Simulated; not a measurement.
# Li4O4Ti2, r2SCAN: a self-consistent calculation at fixed positions

Program: an electronic-structure code (development build), plane waves with its own PAW datasets. The cell is a known structure type with other elements put in, at an estimated volume. It was generated, and needn't be a real material.

## Input

Lengths are in Å, energies in eV and positions fractional. Keys for the starting density, mixing and convergence are left out.

```yaml
crystal:
  lattice:
    - [0.0, 5.71088898, 0.0]
    - [3.65131014, 0.0, 0.0]
    - [1.82565507, 1.42772274, -4.68652766]
  atoms:
    - { symbol: Li, position: [0.35935, 0.7187, 0.5626] }
    - { symbol: Li, position: [0.85935, 0.7187, 0.5626] }
    - { symbol: Li, position: [0.14065, 0.2813, 0.4374] }
    - { symbol: Li, position: [0.64065, 0.2813, 0.4374] }
    - { symbol: O, position: [0.32135, 0.1427, 0.7146] }
    - { symbol: O, position: [0.82135, 0.1427, 0.7146] }
    - { symbol: O, position: [0.17865, 0.8573, 0.2854] }
    - { symbol: O, position: [0.67865, 0.8573, 0.2854] }
    - { symbol: Ti, position: [0.0, 0.0, 0.0], spin: 1.0 }
    - { symbol: Ti, position: [0.5, 0.0, 0.0], spin: -1.0 }
kpoints:
  mp_grid: { grid: [4, 5, 4], shift: [0.5, 0.5, 0.0] }
magnetization:
  spin_polarized: true
scf:
  occupations: { method: fermi_dirac, width: 0.0124 }
hamiltonian:
  pseudopotentials: { kind: paw }
  xc: r2scan
basis:
  ecutwfc: 500
```

## Result

- Free energy: -8115.3633 eV per cell, -811.5363 eV per atom (its zero depends on the PAW datasets)
- Energy extrapolated to zero smearing: -8115.3631 eV per cell
- Valence electrons: 60
- k-points at the start of the run: 40
- Spin: collinear
- Total spin moment of the cell: about -1.0 μB

Electrons near each atom are the smooth valence density's integral over a sphere (radii in Å: Li 1.40, O 0.95, Ti 1.40). The spheres may overlap, only waves up to 11 Å⁻¹ are summed, and the values aren't ionic charges. The spin moments are the program's own, from other spheres that don't overlap.

| Atom | Electrons | Spin moment, μB |
|---|---|---|
| Li 1 | 3.97 | 0.00 |
| Li 2 | 3.97 | 0.00 |
| Li 3 | 3.97 | 0.00 |
| Li 4 | 3.97 | 0.00 |
| O 5 | 5.84 | 0.00 |
| O 6 | 5.84 | 0.00 |
| O 7 | 5.84 | 0.00 |
| O 8 | 5.84 | 0.00 |
| Ti 9 | 11.67 | -0.30 |
| Ti 10 | 11.67 | -0.30 |

Long-wave Fourier components of the smooth valence density, as its integral over the cell times exp(-iG·r), in electrons:

| h k l | d, Å | Re | Im |
|---|---|---|---|
| 0 0 1 | 4.686 | 5.56 | 0.00 |
| 0 1 0 | 3.402 | 26.2 | 0.00 |
| 0 1 1 | 3.402 | 26.2 | 0.00 |
| 2 0 1 | 2.732 | 1.62 | 0.00 |
| 2 0 0 | 2.732 | 1.62 | 0.00 |
| 0 1 2 | 2.374 | 1.66 | 0.00 |
| 0 1 -1 | 2.374 | 1.66 | 0.00 |
| 0 0 2 | 2.343 | 3.05 | 0.00 |
| 2 1 1 | 2.249 | 3.28 | 0.00 |
| 2 -1 0 | 2.249 | 3.28 | 0.00 |
| 2 0 2 | 2.108 | 25.9 | 0.00 |
| 2 0 -1 | 2.108 | 25.9 | 0.00 |
| 2 1 2 | 2.028 | 6.90 | 0.00 |
| 2 -1 1 | 2.028 | 6.90 | 0.00 |

A later search on this cell and these settings reached a state 2.4 meV per atom lower, so the state above isn't the ground state.
